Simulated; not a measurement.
# Ba2In4, a composed functional: a self-consistent calculation at fixed positions

Program: an electronic-structure code (development build), plane waves with its own PAW datasets. The cell is a known structure type with other elements put in, at an estimated volume. It was generated, and needn't be a real material.

## Input

Lengths are in Å, energies in eV and positions fractional. Keys for the starting density, mixing and convergence are left out.

```yaml
crystal:
  lattice:
    - [5.105272, 0.0, 0.0]
    - [0.0, 4.296555, 0.0]
    - [-1.863057, 0.0, 9.112435]
  atoms:
    - { symbol: Ba, position: [0.41978, 0.25, 0.2847] }
    - { symbol: Ba, position: [0.58022, 0.75, 0.7153] }
    - { symbol: In, position: [0.82881, 0.25, 0.02234] }
    - { symbol: In, position: [0.17119, 0.75, 0.97766] }
    - { symbol: In, position: [0.0391, 0.25, 0.6047] }
    - { symbol: In, position: [0.9609, 0.75, 0.3953] }
kpoints:
  mp_grid: { grid: [4, 4, 2], shift: [0.5, 0.5, 0.5] }
magnetization:
  spin_polarized: false
scf:
  occupations: { method: gaussian, width: 0.076 }
  lower_state_search: "off"
hamiltonian:
  pseudopotentials: { kind: paw }
  xc: { exchange: { b88: 0.74, rpbe: 0.26 }, correlation: lyp }
basis:
  ecutwfc: 420
```

## Result

- Free energy: -34373.5767 eV per cell, -5728.9295 eV per atom (its zero depends on the PAW datasets)
- Energy extrapolated to zero smearing: -34373.5677 eV per cell
- Valence electrons: 72
- k-points at the start of the run: 8
- Spin: not polarised

Electrons near each atom are the smooth valence density's integral over a sphere (radii in Å: Ba 1.40, In 1.40). The spheres may overlap, only waves up to 11 Å⁻¹ are summed, and the values aren't ionic charges.

| Atom | Electrons |
|---|---|
| Ba 1 | 7.42 |
| Ba 2 | 7.42 |
| In 3 | 11.50 |
| In 4 | 11.50 |
| In 5 | 11.55 |
| In 6 | 11.55 |

Long-wave Fourier components of the smooth valence density, as its integral over the cell times exp(-iG·r), in electrons:

| h k l | d, Å | Re | Im |
|---|---|---|---|
| 0 0 1 | 9.112 | 1.05 | 0.00 |
| 1 0 0 | 5.002 | 19.0 | 0.00 |
| 1 0 -1 | 4.810 | -3.58 | 0.00 |
| 0 0 2 | 4.556 | 13.5 | 0.00 |
| 1 0 1 | 4.055 | -3.44 | 0.00 |
| 0 1 1 | 3.886 | -1.14 | 0.00 |
| 0 1 -1 | 3.886 | 1.14 | 0.00 |
| 1 0 -2 | 3.764 | 18.0 | 0.00 |
| 1 1 0 | 3.259 | 6.46 | 0.00 |
| 1 -1 0 | 3.259 | -6.46 | 0.00 |
| 1 1 -1 | 3.204 | 2.75 | 0.00 |
| 1 -1 -1 | 3.204 | -2.75 | 0.00 |
| 0 1 2 | 3.126 | -16.3 | 0.00 |
| 0 1 -2 | 3.126 | 16.3 | 0.00 |

This state isn't known to be the ground state.
